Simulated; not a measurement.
# CeCl2, PBE: a self-consistent calculation at fixed positions

Program: an electronic-structure code (development build), plane waves with its own PAW datasets. The cell is a known structure type with other elements put in, then strained and with its atoms displaced. It was generated, and needn't be a real material.

## Input

Lengths are in Å, energies in eV and positions fractional. Keys for the starting density, mixing and convergence are left out.

```yaml
crystal:
  lattice:
    - [3.905099, -0.035556, 0.043306]
    - [-1.983342, 3.490342, 0.052913]
    - [-1.892679, 1.314738, 6.338238]
  atoms:
    - { symbol: Ce, position: [0.972178, 0.037273, 0.997309] }
    - { symbol: Cl, position: [0.54, 0.430866, 0.78189] }
    - { symbol: Cl, position: [0.342637, 0.566901, 0.213273] }
kpoints:
  mp_grid: { grid: [5, 5, 3], shift: [0.0, 0.0, 0.5] }
magnetization:
  spin_polarized: false
scf:
  occupations: { method: cold, width: 0.0259 }
  lower_state_search: "off"
hamiltonian:
  pseudopotentials: { kind: paw }
  xc: pbe
basis:
  ecutwfc: 420
```

## Result

- Free energy: -8739.3505 eV per cell, -2913.1168 eV per atom (its zero depends on the PAW datasets)
- Energy extrapolated to zero smearing: -8739.3503 eV per cell
- Valence electrons: 26
- k-points at the start of the run: 38
- Spin: not polarised

Electrons near each atom are the smooth valence density's integral over a sphere (radii in Å: Ce 1.40, Cl 1.28). The spheres may overlap, only waves up to 11 Å⁻¹ are summed, and the values aren't ionic charges.

| Atom | Electrons |
|---|---|
| Ce 1 | 9.58 |
| Cl 2 | 6.38 |
| Cl 3 | 6.37 |

Long-wave Fourier components of the smooth valence density, as its integral over the cell times exp(-iG·r), in electrons:

| h k l | d, Å | Re | Im |
|---|---|---|---|
| 0 0 1 | 6.329 | 12.0 | 0.20 |
| 0 1 0 | 3.387 | -2.07 | -1.36 |
| 1 -1 -1 | 3.376 | -0.58 | 0.07 |
| 1 0 0 | 3.347 | -0.78 | -1.44 |
| 0 1 1 | 3.306 | 6.89 | -1.12 |
| 1 -1 0 | 3.224 | 8.35 | 3.42 |
| 0 0 2 | 3.165 | -1.66 | -0.03 |
| 1 0 -1 | 3.140 | 7.63 | 1.78 |
| 1 0 1 | 2.806 | -0.29 | -0.99 |
| 1 -1 -2 | 2.782 | -1.06 | -0.17 |
| 0 1 -1 | 2.744 | 0.16 | -0.97 |
| 0 1 2 | 2.619 | 9.22 | -0.50 |
| 1 -1 1 | 2.543 | 7.85 | 3.28 |
| 1 0 -2 | 2.473 | 7.81 | 2.10 |

This state isn't known to be the ground state.
